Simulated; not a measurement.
# Pb2SeIF2, r2SCAN: a self-consistent calculation at fixed positions

Program: an electronic-structure code (development build), plane waves with its own PAW datasets. The cell is a crystal's, with a point defect. It was generated, and needn't be a real material.

## Input

Lengths are in Å, energies in eV and positions fractional. Keys for the starting density, mixing and convergence are left out.

```yaml
crystal:
  lattice:
    - [4.122276, -0.013323, -0.023665]
    - [-0.013323, 4.157614, -0.007355]
    - [-0.049146, -0.015274, 8.664198]
  atoms:
    - { symbol: Pb, position: [0.232706, 0.193953, 0.180108] }
    - { symbol: Pb, position: [0.644511, 0.790805, 0.805263] }
    - { symbol: Se, position: [0.225984, 0.307005, 0.660492] }
    - { symbol: I, position: [0.753753, 0.749186, 0.278074] }
    - { symbol: F, position: [0.767552, 0.30213, 0.99139] }
    - { symbol: F, position: [0.321567, 0.723601, 0.987949] }
kpoints:
  mp_grid: { grid: [5, 4, 2], shift: [0.0, 0.0, 0.5] }
magnetization:
  spin_polarized: false
scf:
  occupations: { method: fermi_dirac }
  lower_state_search: "off"
hamiltonian:
  pseudopotentials: { kind: paw }
  xc: r2scan
basis:
  ecutwfc: 500
```

## Result

- Free energy: -38468.7000 eV per cell, -6411.4500 eV per atom (its zero depends on the PAW datasets)
- Energy extrapolated to zero smearing: -38468.6608 eV per cell
- Valence electrons: 75
- k-points at the start of the run: 20
- Spin: not polarised

Electrons near each atom are the smooth valence density's integral over a sphere (radii in Å: Pb 1.40, Se 1.40, I 1.40, F 0.96). The spheres may overlap, only waves up to 11 Å⁻¹ are summed, and the values aren't ionic charges.

| Atom | Electrons |
|---|---|
| Pb 1 | 11.86 |
| Pb 2 | 11.82 |
| Se 3 | 14.79 |
| I 4 | 15.21 |
| F 5 | 6.68 |
| F 6 | 6.74 |

Long-wave Fourier components of the smooth valence density, as its integral over the cell times exp(-iG·r), in electrons:

| h k l | d, Å | Re | Im |
|---|---|---|---|
| 0 0 1 | 8.664 | 12.5 | -1.34 |
| 0 0 2 | 4.332 | -19.2 | -7.04 |
| 0 1 0 | 4.157 | -1.89 | 1.07 |
| 1 0 0 | 4.122 | -4.61 | -1.41 |
| 0 1 -1 | 3.753 | -4.17 | 8.02 |
| 0 1 1 | 3.743 | 7.00 | -0.85 |
| 1 0 -1 | 3.739 | -11.8 | 8.50 |
| 1 0 1 | 3.706 | 2.99 | -1.28 |
| 0 1 -2 | 3.005 | 18.8 | -8.38 |
| 1 0 -2 | 3.003 | 22.8 | 1.03 |
| 0 1 2 | 2.994 | -26.9 | -3.68 |
| 1 0 2 | 2.969 | -21.9 | -9.14 |
| 1 -1 0 | 2.937 | 21.0 | 10.9 |
| 1 1 0 | 2.918 | -23.3 | -7.40 |

This state isn't known to be the ground state.
